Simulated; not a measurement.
# Zn2Al4O8, a composed functional: a self-consistent calculation at fixed positions

Program: an electronic-structure code (development build), plane waves with its own PAW datasets. The cell is strained, with displaced atoms. It was generated, and needn't be a real material.

## Input

Lengths are in Å, energies in eV and positions fractional. Keys for the starting density, mixing and convergence are left out.

```yaml
crystal:
  lattice:
    - [-0.009695, 4.090652, 4.131642]
    - [4.155759, -0.026296, 4.148242]
    - [4.149721, 4.101216, -0.020259]
  atoms:
    - { symbol: Zn, position: [0.135215, 0.118625, 0.128311] }
    - { symbol: Zn, position: [0.866917, 0.878555, 0.877774] }
    - { symbol: Al, position: [0.487757, 0.507003, 0.504217] }
    - { symbol: Al, position: [0.998946, 0.498579, 0.498404] }
    - { symbol: Al, position: [0.494974, 0.506494, 0.001533] }
    - { symbol: Al, position: [0.495275, 0.001007, 0.499602] }
    - { symbol: O, position: [0.265422, 0.264651, 0.264907] }
    - { symbol: O, position: [0.290246, 0.740842, 0.732226] }
    - { symbol: O, position: [0.259938, 0.265638, 0.704614] }
    - { symbol: O, position: [0.732346, 0.289459, 0.742438] }
    - { symbol: O, position: [0.712471, 0.268078, 0.256732] }
    - { symbol: O, position: [0.741442, 0.734889, 0.729881] }
    - { symbol: O, position: [0.259421, 0.698644, 0.265342] }
    - { symbol: O, position: [0.739621, 0.745247, 0.282463] }
kpoints:
  mp_grid: { grid: [4, 4, 4], shift: [0.0, 0.0, 0.0] }
magnetization:
  spin_polarized: false
scf:
  occupations: { method: fermi_dirac }
  lower_state_search: "off"
hamiltonian:
  pseudopotentials: { kind: paw }
  xc: { exchange: slater, correlation: pbe }
basis:
  ecutwfc: 420
```

## Result

- Free energy: -12821.3137 eV per cell, -915.8081 eV per atom (its zero depends on the PAW datasets)
- Energy extrapolated to zero smearing: -12821.3137 eV per cell
- Valence electrons: 84
- k-points at the start of the run: 36
- Spin: not polarised

Electrons near each atom are the smooth valence density's integral over a sphere (radii in Å: Zn 1.40, Al 1.40, O 0.95). The spheres may overlap, only waves up to 11 Å⁻¹ are summed, and the values aren't ionic charges.

| Atom | Electrons |
|---|---|
| Zn 1 | 11.63 |
| Zn 2 | 11.78 |
| Al 3 | 3.30 |
| Al 4 | 3.52 |
| Al 5 | 3.45 |
| Al 6 | 3.41 |
| O 7 | 5.75 |
| O 8 | 5.74 |
| O 9 | 5.73 |
| O 10 | 5.71 |
| O 11 | 5.70 |
| O 12 | 5.72 |
| O 13 | 5.76 |
| O 14 | 5.72 |

Long-wave Fourier components of the smooth valence density, as the integral over the cell of the density times exp(-iG·r), in electrons:

| h k l | d, Å | Re | Im |
|---|---|---|---|
| 0 1 0 | 4.798 | 6.14 | 0.13 |
| 0 0 1 | 4.789 | 5.93 | -0.41 |
| 1 0 0 | 4.772 | 5.51 | -0.20 |
| 1 1 1 | 4.757 | -5.26 | 0.32 |
| 0 1 1 | 4.158 | 0.50 | -0.06 |
| 1 1 0 | 4.150 | -0.63 | 0.81 |
| 1 0 1 | 4.109 | -1.14 | 0.83 |
| 1 0 -1 | 2.938 | 17.4 | 1.06 |
| 1 2 1 | 2.936 | -17.9 | 1.25 |
| 0 1 -1 | 2.933 | 17.5 | -0.10 |
| 1 -1 0 | 2.928 | 17.6 | -0.15 |
| 1 1 2 | 2.917 | -17.7 | 0.63 |
| 2 1 1 | 2.907 | -17.4 | -0.55 |
| 0 2 1 | 2.508 | -8.93 | -0.20 |

This state isn't known to be the ground state.
